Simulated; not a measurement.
# Pb2Bi2Cl2O4, RPBE: a self-consistent calculation at fixed positions

Program: an electronic-structure code (development build), plane waves with its own PAW datasets. The cell is a slab in vacuum. It was generated, and needn't be a real material.

## Input

Lengths are in Å, energies in eV and positions fractional. Keys for the starting density, mixing and convergence are left out.

```yaml
crystal:
  lattice:
    - [6.857711, 0.0, 0.0]
    - [2.367817, 5.186658, 0.0]
    - [0.0, 0.0, 21.22118491]
  atoms:
    - { symbol: Pb, position: [0.776518, 0.614232, 0.40814544] }
    - { symbol: Pb, position: [0.204013, 0.391328, 0.53441168] }
    - { symbol: Bi, position: [0.180127, 0.931181, 0.4042564] }
    - { symbol: Bi, position: [0.813564, 0.111224, 0.53732773] }
    - { symbol: Cl, position: [0.491698, 0.268319, 0.40054314] }
    - { symbol: Cl, position: [0.495223, 0.731002, 0.53721249] }
    - { symbol: O, position: [0.007899, 0.751456, 0.46831036] }
    - { symbol: O, position: [0.99615, 0.252854, 0.59945686] }
    - { symbol: O, position: [0.98975, 0.265052, 0.46773196] }
    - { symbol: O, position: [0.968923, 0.774388, 0.59819285] }
kpoints:
  mp_grid: { grid: [3, 4, 1], shift: [0.0, 0.5, 0.0] }
magnetization:
  spin_polarized: false
scf:
  occupations: { method: fermi_dirac }
  lower_state_search: "off"
hamiltonian:
  pseudopotentials: { kind: paw }
  xc: rpbe
efield:
  axis: 3
  dipole_correction: true
  amplitude: 0.049
basis:
  ecutwfc: 420
```

## Result

- Free energy: -53107.8165 eV per cell, -5310.7817 eV per atom (its zero depends on the PAW datasets)
- Energy extrapolated to zero smearing: -53107.7121 eV per cell
- Valence electrons: 96
- k-points at the start of the run: 6
- Spin: not polarised

Electrons near each atom are the smooth valence density's integral over a sphere (radii in Å: Pb 1.40, Bi 1.40, Cl 1.28, O 0.95). The spheres may overlap, only waves up to 11 Å⁻¹ are summed, and the values aren't ionic charges.

| Atom | Electrons |
|---|---|
| Pb 1 | 11.82 |
| Pb 2 | 11.87 |
| Bi 3 | 12.63 |
| Bi 4 | 12.71 |
| Cl 5 | 6.16 |
| Cl 6 | 6.12 |
| O 7 | 5.57 |
| O 8 | 5.43 |
| O 9 | 5.64 |
| O 10 | 5.40 |

Long-wave Fourier components of the smooth valence density, as the integral over the cell of the density times exp(-iG·r), in electrons:

| h k l | d, Å | Re | Im |
|---|---|---|---|
| 0 0 1 | 21.221 | -85.2 | -7.19 |
| 0 0 2 | 10.611 | 57.3 | 9.91 |
| 0 0 3 | 7.074 | -23.5 | -6.40 |
| 1 0 0 | 6.238 | 25.8 | 1.32 |
| 1 0 1 | 5.985 | -24.3 | 3.18 |
| 1 0 -1 | 5.985 | -22.0 | -5.55 |
| 1 0 2 | 5.378 | 17.9 | -5.39 |
| 1 0 -2 | 5.378 | 14.4 | 6.95 |
| 0 0 4 | 5.305 | -4.28 | -1.62 |
| 0 1 0 | 5.187 | 1.74 | -2.35 |
| 1 1 0 | 5.185 | 2.97 | -2.82 |
| 0 1 1 | 5.038 | 3.93 | 2.48 |
| 0 1 -1 | 5.038 | -6.21 | 3.50 |
| 1 1 1 | 5.037 | -8.24 | 1.38 |

This state isn't known to be the ground state.
